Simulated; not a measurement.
# P4Zr4Nb4, a composed functional: a self-consistent calculation at fixed positions

Program: an electronic-structure code (development build), plane waves with its own PAW datasets. The cell is a crystal's, with a point defect. It was generated, and needn't be a real material.

## Input

Lengths are in Å, energies in eV and positions fractional. Keys for the starting density, mixing and convergence are left out.

```yaml
crystal:
  lattice:
    - [6.586373, 0.274499, -0.095038]
    - [0.142334, 3.702503, -0.076654]
    - [-0.115062, -0.178979, 8.586335]
  atoms:
    - { symbol: P, position: [0.259243, 0.280742, 0.640342] }
    - { symbol: P, position: [0.247757, 0.734658, 0.138647] }
    - { symbol: Zr, position: [0.763169, 0.236291, 0.855555] }
    - { symbol: P, position: [0.743786, 0.742478, 0.354791] }
    - { symbol: Nb, position: [0.139512, 0.259164, 0.938002] }
    - { symbol: Nb, position: [0.370177, 0.766519, 0.432397] }
    - { symbol: Nb, position: [0.623514, 0.237805, 0.557551] }
    - { symbol: Nb, position: [0.856981, 0.75464, 0.069944] }
    - { symbol: Zr, position: [0.04308, 0.251263, 0.337053] }
    - { symbol: Zr, position: [0.459908, 0.755441, 0.837228] }
    - { symbol: P, position: [0.543781, 0.268486, 0.171685] }
    - { symbol: Zr, position: [0.968069, 0.733195, 0.660524] }
kpoints:
  mp_grid: { grid: [3, 5, 2], shift: [0.5, 0.0, 0.0] }
magnetization:
  spin_polarized: false
scf:
  occupations: { method: fermi_dirac, width: 0.0238 }
  lower_state_search: "off"
hamiltonian:
  pseudopotentials: { kind: paw }
  xc:
    exchange: { pbe: { weight: 1.0, kappa: 1.153, mu: 0.1704 } }
    correlation: { pbe: { weight: 1.0, beta: 0.0324 } }
basis:
  ecutwfc: 420
```

## Result

- Free energy: -37835.5554 eV per cell, -3152.9630 eV per atom (its zero depends on the PAW datasets)
- Energy extrapolated to zero smearing: -37835.5483 eV per cell
- Valence electrons: 120
- k-points at the start of the run: 16
- Spin: not polarised

Electrons near each atom are the smooth valence density's integral over a sphere (radii in Å: P 1.39, Zr 1.40, Nb 1.40). The spheres may overlap, only waves up to 11 Å⁻¹ are summed, and the values aren't ionic charges.

| Atom | Electrons |
|---|---|
| P 1 | 4.98 |
| P 2 | 4.82 |
| Zr 3 | 10.82 |
| P 4 | 4.89 |
| Nb 5 | 11.62 |
| Nb 6 | 11.59 |
| Nb 7 | 11.65 |
| Nb 8 | 11.59 |
| Zr 9 | 10.13 |
| Zr 10 | 10.25 |
| P 11 | 4.30 |
| Zr 12 | 10.25 |

Long-wave Fourier components of the smooth valence density, as the integral over the cell of the density times exp(-iG·r), in electrons:

| h k l | d, Å | Re | Im |
|---|---|---|---|
| 0 0 1 | 8.579 | 0.14 | 9.24 |
| 1 0 0 | 6.569 | 5.05 | 3.91 |
| 1 0 -1 | 5.281 | 14.8 | 7.15 |
| 1 0 1 | 5.153 | 5.61 | -0.85 |
| 0 0 2 | 4.289 | 8.95 | 9.96 |
| 0 1 0 | 3.691 | 0.17 | 0.00 |
| 1 0 -2 | 3.634 | -11.4 | 3.60 |
| 1 0 2 | 3.550 | 5.41 | -5.13 |
| 0 1 -1 | 3.441 | -4.17 | -0.08 |
| 0 1 1 | 3.343 | 2.97 | -0.44 |
| 1 1 0 | 3.333 | 0.91 | -3.55 |
| 2 0 0 | 3.285 | 2.97 | 2.29 |
| 1 1 -1 | 3.159 | -4.05 | -6.26 |
| 1 -1 0 | 3.114 | -4.32 | 5.61 |

This state isn't known to be the ground state.
